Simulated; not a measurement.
# CdBiRu, PBE: a self-consistent calculation at fixed positions

Program: an electronic-structure code (development build), plane waves with its own PAW datasets. The cell is a known structure type with other elements put in, then strained and with its atoms displaced. It was generated, and needn't be a real material.

## Input

Lengths are in Å, energies in eV and positions fractional. Keys for the starting density, mixing and convergence are left out.

```yaml
crystal:
  lattice:
    - [0.020463, 3.139939, 3.247347]
    - [3.199327, 0.016066, 3.251744]
    - [3.224961, 3.169971, -0.009568]
  atoms:
    - { symbol: Cd, position: [0.516056, 0.479863, 0.493915] }
    - { symbol: Bi, position: [0.973006, 0.097279, 0.00663] }
    - { symbol: Ru, position: [0.215942, 0.26633, 0.245573] }
kpoints:
  mp_grid: { grid: [5, 5, 5], shift: [0.0, 0.0, 0.0] }
magnetization:
  spin_polarized: false
scf:
  occupations: { method: fermi_dirac }
  lower_state_search: "off"
hamiltonian:
  pseudopotentials: { kind: paw }
  xc: pbe
basis:
  ecutwfc: 420
```

## Result

- Free energy: -26527.7720 eV per cell, -8842.5907 eV per atom (its zero depends on the PAW datasets)
- Energy extrapolated to zero smearing: -26527.7347 eV per cell
- Valence electrons: 51
- k-points at the start of the run: 63
- Spin: not polarised

Electrons near each atom are the smooth valence density's integral over a sphere (radii in Å: Cd 1.40, Bi 1.40, Ru 1.40). The spheres may overlap, only waves up to 11 Å⁻¹ are summed, and the values aren't ionic charges.

| Atom | Electrons |
|---|---|
| Cd 1 | 18.93 |
| Bi 2 | 13.05 |
| Ru 3 | 15.33 |

Long-wave Fourier components of the smooth valence density, as its integral over the cell times exp(-iG·r), in electrons:

| h k l | d, Å | Re | Im |
|---|---|---|---|
| 0 0 1 | 3.721 | -5.27 | -12.4 |
| 1 1 1 | 3.706 | -8.32 | 5.95 |
| 0 1 0 | 3.680 | -8.36 | -18.7 |
| 1 0 0 | 3.674 | -3.22 | -7.97 |
| 1 1 0 | 3.254 | 11.5 | -4.47 |
| 0 1 1 | 3.202 | 10.3 | -2.05 |
| 1 0 1 | 3.147 | 12.2 | -2.27 |
| 1 0 -1 | 2.284 | 22.9 | 0.97 |
| 1 2 1 | 2.280 | 20.1 | -2.55 |
| 0 1 -1 | 2.267 | 22.2 | -2.93 |
| 1 1 2 | 2.261 | 22.1 | -0.42 |
| 2 1 1 | 2.257 | 22.2 | 0.39 |
| 1 -1 0 | 2.228 | 20.4 | 3.51 |
| 1 1 -1 | 1.959 | -4.61 | -7.07 |

This state isn't known to be the ground state.
